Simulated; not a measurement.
# Bi2YIO4, a composed functional +U: a self-consistent calculation at fixed positions

Program: an electronic-structure code (development build), plane waves with its own PAW datasets. The cell is strained, with displaced atoms. It was generated, and needn't be a real material.

## Input

Lengths are in Å, energies in eV and positions fractional. Keys for the starting density, mixing and convergence are left out.

```yaml
crystal:
  lattice:
    - [3.986138, 0.016164, 0.044799]
    - [0.016164, 3.998908, 0.09106]
    - [0.109788, 0.223158, 9.835083]
  atoms:
    - { symbol: Bi, position: [0.495134, 0.502734, 0.74176] }
    - { symbol: Bi, position: [0.502578, 0.501256, 0.258415] }
    - { symbol: "Y", position: [0.992137, 0.000586, 0.997215] }
    - { symbol: I, position: [0.004685, 0.995551, 0.496554] }
    - { symbol: O, position: [0.496257, 0.006844, 0.858841] }
    - { symbol: O, position: [0.005203, 0.498833, 0.856088] }
    - { symbol: O, position: [0.511077, 0.014798, 0.143633] }
    - { symbol: O, position: [0.997001, 0.49709, 0.140745] }
kpoints:
  mp_grid: { grid: [5, 5, 2], shift: [0.0, 0.5, 0.5] }
magnetization:
  spin_polarized: false
scf:
  occupations: { method: fermi_dirac }
  lower_state_search: "off"
hamiltonian:
  pseudopotentials: { kind: paw }
  xc: { exchange: rpbe, correlation: lyp }
  hubbard:
    projectors: all-electron-ortho-atomic
    sites: [{ species: I, l: p, u_eff: 2.58 }]
basis:
  ecutwfc: 420
```

## Result

- Free energy: -38449.4767 eV per cell, -4806.1846 eV per atom (its zero depends on the PAW datasets)
- Energy extrapolated to zero smearing: -38449.4767 eV per cell
- Valence electrons: 82
- k-points at the start of the run: 25
- Spin: not polarised

Electrons near each atom are the smooth valence density's integral over a sphere (radii in Å: Bi 1.40, Y 1.40, I 1.40, O 0.95). The spheres may overlap, only waves up to 11 Å⁻¹ are summed, and the values aren't ionic charges.

| Atom | Electrons |
|---|---|
| Bi 1 | 12.63 |
| Bi 2 | 12.62 |
| Y 3 | 8.79 |
| I 4 | 15.21 |
| O 5 | 5.68 |
| O 6 | 5.68 |
| O 7 | 5.67 |
| O 8 | 5.67 |

Eigenvalues of the Hubbard occupation matrices (for one spin):

- I 4 5p: 0.91 0.93 0.94

Long-wave Fourier components of the smooth valence density, as the integral over the cell of the density times exp(-iG·r), in electrons:

| h k l | d, Å | Re | Im |
|---|---|---|---|
| 0 0 1 | 9.826 | 7.18 | -0.17 |
| 0 0 2 | 4.913 | -5.47 | 0.87 |
| 0 1 0 | 3.996 | -0.49 | -0.27 |
| 1 0 0 | 3.985 | -0.46 | 0.00 |
| 0 1 1 | 3.761 | -4.77 | -1.15 |
| 1 0 1 | 3.722 | -3.41 | 0.74 |
| 1 0 -1 | 3.665 | -5.34 | 0.80 |
| 0 1 -1 | 3.644 | -4.03 | -0.65 |
| 0 0 3 | 3.275 | -19.7 | -0.47 |
| 0 1 2 | 3.171 | 32.4 | 0.94 |
| 1 0 2 | 3.129 | 32.9 | 0.58 |
| 1 0 -2 | 3.062 | 31.0 | -0.50 |
| 0 1 -2 | 3.033 | 31.6 | -0.48 |
| 1 1 0 | 2.832 | 11.8 | 0.88 |

This state isn't known to be the ground state.
